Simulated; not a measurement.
# Lu2Ca2Cu2S6, r2SCAN: a self-consistent calculation at fixed positions

Program: an electronic-structure code (development build), plane waves with its own PAW datasets. The cell is a known structure type with other elements put in, then strained and with its atoms displaced. It was generated, and needn't be a real material.

## Input

Lengths are in Å, energies in eV and positions fractional. Keys for the starting density, mixing and convergence are left out.

```yaml
crystal:
  lattice:
    - [3.907273, 0.05424, -0.014632]
    - [1.863836, -6.268309, -0.080317]
    - [0.03749, -0.112971, -9.859661]
  atoms:
    - { symbol: Lu, position: [0.994977, 0.013721, 0.001888] }
    - { symbol: Lu, position: [0.024638, 0.999975, 0.498193] }
    - { symbol: Ca, position: [0.738343, 0.509867, 0.760734] }
    - { symbol: Ca, position: [0.18423, 0.487574, 0.245216] }
    - { symbol: Cu, position: [0.405029, 0.099485, 0.768397] }
    - { symbol: Cu, position: [0.512906, 0.934151, 0.244739] }
    - { symbol: S, position: [0.30553, 0.282254, 0.947569] }
    - { symbol: S, position: [0.624332, 0.729945, 0.420743] }
    - { symbol: S, position: [0.568096, 0.763098, 0.080567] }
    - { symbol: S, position: [0.394638, 0.274004, 0.5468] }
    - { symbol: S, position: [0.056189, 0.842354, 0.754152] }
    - { symbol: S, position: [0.919254, 0.156324, 0.248316] }
kpoints:
  mp_grid: { grid: [5, 3, 2], shift: [0.0, 0.0, 0.5] }
magnetization:
  spin_polarized: false
scf:
  occupations: { method: gaussian, width: 0.0196 }
  lower_state_search: "off"
hamiltonian:
  pseudopotentials: { kind: paw }
  xc: r2scan
basis:
  ecutwfc: 500
```

## Result

- Free energy: -51848.9377 eV per cell, -4320.7448 eV per atom (its zero depends on the PAW datasets)
- Energy extrapolated to zero smearing: -51848.9377 eV per cell
- Valence electrons: 144
- k-points at the start of the run: 15
- Spin: not polarised

Electrons near each atom are the smooth valence density's integral over a sphere (radii in Å: Lu 1.40, Ca 1.40, Cu 1.40, S 1.32). The spheres may overlap, only waves up to 11 Å⁻¹ are summed, and the values aren't ionic charges.

| Atom | Electrons |
|---|---|
| Lu 1 | 23.08 |
| Lu 2 | 22.90 |
| Ca 3 | 8.31 |
| Ca 4 | 8.35 |
| Cu 5 | 18.77 |
| Cu 6 | 19.38 |
| S 7 | 5.61 |
| S 8 | 5.54 |
| S 9 | 5.80 |
| S 10 | 5.42 |
| S 11 | 5.48 |
| S 12 | 5.59 |

Long-wave Fourier components of the smooth valence density, as its integral over the cell times exp(-iG·r), in electrons:

| h k l | d, Å | Re | Im |
|---|---|---|---|
| 0 0 1 | 9.857 | 3.74 | -2.68 |
| 0 1 0 | 6.292 | 62.3 | -5.15 |
| 0 1 1 | 5.361 | 17.5 | -5.44 |
| 0 1 -1 | 5.249 | -13.3 | 0.21 |
| 0 0 2 | 4.929 | -3.03 | 3.69 |
| 0 1 2 | 3.925 | 22.1 | -0.12 |
| 0 1 -2 | 3.837 | 17.0 | -1.54 |
| 1 0 0 | 3.761 | 7.94 | -10.6 |
| 1 1 0 | 3.701 | 1.44 | -10.0 |
| 1 0 1 | 3.515 | 3.60 | 1.79 |
| 1 0 -1 | 3.513 | -5.01 | -0.18 |
| 1 1 1 | 3.481 | -4.39 | 1.98 |
| 1 1 -1 | 3.448 | -1.24 | -1.78 |
| 0 0 3 | 3.286 | -9.11 | -1.52 |

This state isn't known to be the ground state.
